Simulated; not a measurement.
# Np2Se2O10, r2SCAN: a self-consistent calculation at fixed positions

Program: an electronic-structure code (development build), plane waves with its own PAW datasets. The cell matches entry 4340085 of the Crystallography Open Database, at 1.000 times its volume per atom.

## Input

Lengths are in Å, energies in eV and positions fractional. Keys for the starting density, mixing and convergence are left out.

```yaml
crystal:
  lattice:
    - [4.2501, 0.0, 0.0]
    - [0.0, 9.2223, 0.0]
    - [-0.00404, 0.0, 5.384]
  atoms:
    - { symbol: Np, position: [0.5, 0.5, 0.0] }
    - { symbol: Np, position: [0.5, 0.0, 0.0] }
    - { symbol: Se, position: [0.082, 0.75, 0.3124] }
    - { symbol: Se, position: [0.918, 0.25, 0.6876] }
    - { symbol: O, position: [0.466, 0.75, 0.221] }
    - { symbol: O, position: [0.534, 0.25, 0.779] }
    - { symbol: O, position: [0.989, 0.6032, 0.1383] }
    - { symbol: O, position: [0.011, 0.1032, 0.8617] }
    - { symbol: O, position: [0.011, 0.3968, 0.8617] }
    - { symbol: O, position: [0.989, 0.8968, 0.1383] }
    - { symbol: O, position: [0.503, 0.5941, 0.7204] }
    - { symbol: O, position: [0.497, 0.0941, 0.2796] }
    - { symbol: O, position: [0.497, 0.4059, 0.2796] }
    - { symbol: O, position: [0.503, 0.9059, 0.7204] }
kpoints:
  mp_grid: { grid: [4, 2, 4], shift: [0.5, 0.5, 0.5] }
magnetization:
  spin_polarized: false
scf:
  occupations: { method: methfessel_paxton, width: 0.2958 }
  lower_state_search: standard
hamiltonian:
  pseudopotentials: { kind: paw }
  xc: r2scan
basis:
  ecutwfc: 500
```

## Result

- Free energy: -45787.7136 eV per cell, -3270.5510 eV per atom (its zero depends on the PAW datasets)
- Energy extrapolated to zero smearing: -45787.6721 eV per cell
- Valence electrons: 122
- k-points at the start of the run: 8
- Spin: not polarised

Electrons near each atom are the smooth valence density's integral over a sphere (radii in Å: Np 1.40, Se 1.40, O 0.95). The spheres may overlap, only waves up to 11 Å⁻¹ are summed, and the values aren't ionic charges.

| Atom | Electrons |
|---|---|
| Np 1 | 13.39 |
| Np 2 | 13.39 |
| Se 3 | 16.79 |
| Se 4 | 16.79 |
| O 5 | 5.79 |
| O 6 | 5.79 |
| O 7 | 5.83 |
| O 8 | 5.83 |
| O 9 | 5.83 |
| O 10 | 5.83 |
| O 11 | 5.88 |
| O 12 | 5.88 |
| O 13 | 5.88 |
| O 14 | 5.88 |

Long-wave Fourier components of the smooth valence density, as the integral over the cell of the density times exp(-iG·r), in electrons:

| h k l | d, Å | Re | Im |
|---|---|---|---|
| 0 0 1 | 5.384 | 23.7 | 0.00 |
| 0 1 1 | 4.650 | 32.6 | 0.00 |
| 0 1 -1 | 4.650 | -32.6 | 0.00 |
| 0 2 0 | 4.611 | -2.89 | 0.00 |
| 1 0 0 | 4.250 | -7.01 | 0.00 |
| 1 1 0 | 3.860 | 12.9 | 0.00 |
| 1 -1 0 | 3.860 | -12.9 | 0.00 |
| 0 2 1 | 3.502 | 24.7 | 0.00 |
| 0 2 -1 | 3.502 | 24.7 | 0.00 |
| 1 0 -1 | 3.337 | 3.22 | 0.00 |
| 1 0 1 | 3.335 | -19.8 | 0.00 |
| 1 1 -1 | 3.138 | -31.2 | 0.00 |
| 1 -1 -1 | 3.138 | 31.2 | 0.00 |
| 1 1 1 | 3.136 | 22.9 | 0.00 |

This state isn't known to be the ground state.
